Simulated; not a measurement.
# O4Ho4Se2, PBE: a self-consistent calculation at fixed positions

Program: an electronic-structure code (development build), plane waves with its own PAW datasets. The cell is a slab in vacuum. It was generated, and needn't be a real material.

## Input

Lengths are in Å, energies in eV and positions fractional. Keys for the starting density, mixing and convergence are left out.

```yaml
crystal:
  lattice:
    - [3.753138, 0.0, 0.0]
    - [-1.97328, -3.121687, 0.0]
    - [0.0, 0.0, 22.065803]
  atoms:
    - { symbol: O, position: [0.521853, 0.212072, 0.298165] }
    - { symbol: O, position: [0.347633, 0.05134, 0.613001] }
    - { symbol: O, position: [0.2126, 0.561149, 0.224145] }
    - { symbol: O, position: [0.038915, 0.41153, 0.536822] }
    - { symbol: Ho, position: [0.557099, 0.236452, 0.194651] }
    - { symbol: Ho, position: [0.398637, 0.104276, 0.508301] }
    - { symbol: Ho, position: [0.330277, 0.645194, 0.015327] }
    - { symbol: Ho, position: [0.155573, 0.517834, 0.327873] }
    - { symbol: Se, position: [0.954224, 0.949706, 0.106122] }
    - { symbol: Se, position: [0.776614, 0.791219, 0.416284] }
kpoints:
  mp_grid: { grid: [6, 6, 1], shift: [0.5, 0.5, 0.0] }
magnetization:
  spin_polarized: false
scf:
  occupations: { method: fermi_dirac }
  lower_state_search: "off"
hamiltonian:
  pseudopotentials: { kind: paw }
  xc: pbe
basis:
  ecutwfc: 420
```

## Result

- Free energy: -58483.8891 eV per cell, -5848.3889 eV per atom (its zero depends on the PAW datasets)
- Energy extrapolated to zero smearing: -58482.6288 eV per cell
- Valence electrons: 140
- k-points at the start of the run: 18
- Spin: not polarised

Electrons near each atom are the smooth valence density's integral over a sphere (radii in Å: O 0.95, Ho 1.40, Se 1.40). The spheres may overlap, only waves up to 11 Å⁻¹ are summed, and the values aren't ionic charges.

| Atom | Electrons |
|---|---|
| O 1 | 5.72 |
| O 2 | 5.19 |
| O 3 | 5.72 |
| O 4 | 5.57 |
| Ho 5 | 19.18 |
| Ho 6 | 19.10 |
| Ho 7 | 18.94 |
| Ho 8 | 19.17 |
| Se 9 | 15.20 |
| Se 10 | 15.15 |

Long-wave Fourier components of the smooth valence density, as its integral over the cell times exp(-iG·r), in electrons:

| h k l | d, Å | Re | Im |
|---|---|---|---|
| 0 0 1 | 22.066 | -15.2 | -62.9 |
| 0 0 2 | 11.033 | 19.9 | -10.9 |
| 0 0 3 | 7.355 | -3.57 | -2.28 |
| 0 0 4 | 5.516 | 15.2 | -11.6 |
| 0 0 5 | 4.413 | 4.23 | 6.76 |
| 0 0 6 | 3.678 | 26.9 | -14.0 |
| 1 -1 0 | 3.260 | -11.2 | -3.44 |
| 1 -1 1 | 3.225 | 5.38 | 22.2 |
| 1 -1 -1 | 3.225 | 2.54 | 13.7 |
| 1 0 0 | 3.172 | -12.3 | -21.8 |
| 0 0 7 | 3.152 | -7.10 | -11.1 |
| 1 0 1 | 3.140 | 2.19 | -0.28 |
| 1 0 -1 | 3.140 | 2.45 | -1.54 |
| 1 -1 2 | 3.127 | -6.50 | 4.90 |

This state isn't known to be the ground state.
